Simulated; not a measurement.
# Cu2Ag2Se2, r2SCAN with spin-orbit coupling: a self-consistent calculation at fixed positions

Program: an electronic-structure code (development build), plane waves with its own PAW datasets. The cell is strained, with displaced atoms. It was generated, and needn't be a real material.

## Input

Lengths are in Å, energies in eV and positions fractional. Keys for the starting density, mixing and convergence are left out.

```yaml
crystal:
  lattice:
    - [4.133124, -0.012343, 0.008107]
    - [-0.012238, 4.102901, 0.009509]
    - [0.012461, 0.014742, 6.380067]
  atoms:
    - { symbol: Cu, position: [0.229024, 0.759213, 0.09351], spin: 1, spin_axis: [0.00195, 0.00231, 1.0] }
    - { symbol: Cu, position: [0.743663, 0.27181, 0.892789], spin: 1, spin_axis: [0.00195, 0.00231, 1.0] }
    - { symbol: Ag, position: [0.264166, 0.23837, 0.453537] }
    - { symbol: Ag, position: [0.774003, 0.766725, 0.53967] }
    - { symbol: Se, position: [0.242797, 0.255877, 0.874108] }
    - { symbol: Se, position: [0.736905, 0.745532, 0.129899] }
kpoints:
  mp_grid: { grid: [4, 5, 3], shift: [0.5, 0.5, 0.5] }
magnetization:
  noncollinear: true
  spin_orbit: true
scf:
  occupations: { method: cold, width: 0.2082 }
hamiltonian:
  pseudopotentials: { kind: paw_fr }
  xc: r2scan
basis:
  ecutwfc: 500
```

## Result

- Free energy: -39398.4518 eV per cell, -6566.4086 eV per atom (its zero depends on the PAW datasets)
- Energy extrapolated to zero smearing: -39398.4628 eV per cell
- Valence electrons: 108
- k-points at the start of the run: 60
- Spin: spinor wavefunctions, with every site's spin moment under 0.01 μB

Electrons near each atom are the smooth valence density's integral over a sphere (radii in Å: Cu 1.40, Ag 1.40, Se 1.40). The spheres may overlap, only waves up to 11 Å⁻¹ are summed, and the values aren't ionic charges.

| Atom | Electrons |
|---|---|
| Cu 1 | 19.33 |
| Cu 2 | 19.32 |
| Ag 3 | 17.93 |
| Ag 4 | 17.97 |
| Se 5 | 15.69 |
| Se 6 | 15.67 |

Long-wave Fourier components of the smooth valence density, as the integral over the cell of the density times exp(-iG·r), in electrons:

| h k l | d, Å | Re | Im |
|---|---|---|---|
| 0 0 1 | 6.380 | 15.7 | 0.27 |
| 1 0 0 | 4.133 | 1.95 | -0.01 |
| 0 1 0 | 4.103 | 0.58 | 0.08 |
| 1 0 1 | 3.475 | -8.27 | -0.53 |
| 1 0 -1 | 3.463 | 8.42 | -1.42 |
| 0 1 1 | 3.458 | 24.0 | -1.26 |
| 0 1 -1 | 3.444 | -31.6 | 2.36 |
| 0 0 2 | 3.190 | 30.8 | 1.76 |
| 1 -1 0 | 2.921 | 17.6 | -6.38 |
| 1 1 0 | 2.903 | -16.9 | 1.70 |
| 1 -1 -1 | 2.656 | -29.4 | 0.76 |
| 1 -1 1 | 2.655 | -30.4 | -2.40 |
| 1 1 1 | 2.648 | 29.9 | -2.36 |
| 1 1 -1 | 2.636 | 29.9 | -5.60 |

This state isn't known to be the ground state.
